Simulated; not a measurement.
# YbSb, PBE: a self-consistent calculation at fixed positions

Program: an electronic-structure code (development build), plane waves with its own PAW datasets. The cell is a known structure type with other elements put in, then strained and with its atoms displaced. It was generated, and needn't be a real material.

## Input

Lengths are in Å, energies in eV and positions fractional. Keys for the starting density, mixing and convergence are left out.

```yaml
crystal:
  lattice:
    - [0.00082, 2.919871, 2.936275]
    - [3.014783, -0.018538, 2.955633]
    - [2.989443, 2.913889, 0.006802]
  atoms:
    - { symbol: Yb, position: [0.033435, 0.961054, 0.992386] }
    - { symbol: Sb, position: [0.500437, 0.541575, 0.473565] }
kpoints:
  mp_grid: { grid: [5, 5, 5], shift: [0.0, 0.0, 0.0] }
magnetization:
  spin_polarized: false
scf:
  occupations: { method: fermi_dirac }
  lower_state_search: "off"
hamiltonian:
  pseudopotentials: { kind: paw }
  xc: pbe
basis:
  ecutwfc: 420
```

## Result

- Free energy: -20280.7208 eV per cell, -10140.3604 eV per atom (its zero depends on the PAW datasets)
- Energy extrapolated to zero smearing: -20280.6595 eV per cell
- Valence electrons: 39
- k-points at the start of the run: 63
- Spin: not polarised

Electrons near each atom are the smooth valence density's integral over a sphere (radii in Å: Yb 1.40, Sb 1.40). The spheres may overlap, only waves up to 11 Å⁻¹ are summed, and the values aren't ionic charges.

| Atom | Electrons |
|---|---|
| Yb 1 | 22.17 |
| Sb 2 | 13.40 |

Long-wave Fourier components of the smooth valence density, as its integral over the cell times exp(-iG·r), in electrons:

| h k l | d, Å | Re | Im |
|---|---|---|---|
| 0 1 0 | 3.438 | 7.55 | 6.88 |
| 1 1 1 | 3.409 | 7.71 | 2.42 |
| 1 0 0 | 3.408 | 7.33 | -3.65 |
| 0 0 1 | 3.399 | 7.83 | -0.80 |
| 0 1 1 | 3.002 | 24.6 | 3.87 |
| 1 1 0 | 2.942 | 24.6 | -1.73 |
| 1 0 1 | 2.926 | 24.5 | -1.18 |
| 1 2 1 | 2.111 | 17.7 | 1.86 |
| 1 -1 0 | 2.104 | 17.2 | -3.92 |
| 1 0 -1 | 2.092 | 18.1 | -4.21 |
| 1 1 2 | 2.087 | 18.4 | 2.03 |
| 0 1 -1 | 2.079 | 17.7 | -0.10 |
| 2 1 1 | 2.070 | 18.2 | -2.17 |
| 0 2 1 | 1.812 | 4.32 | 7.24 |

This state isn't known to be the ground state.
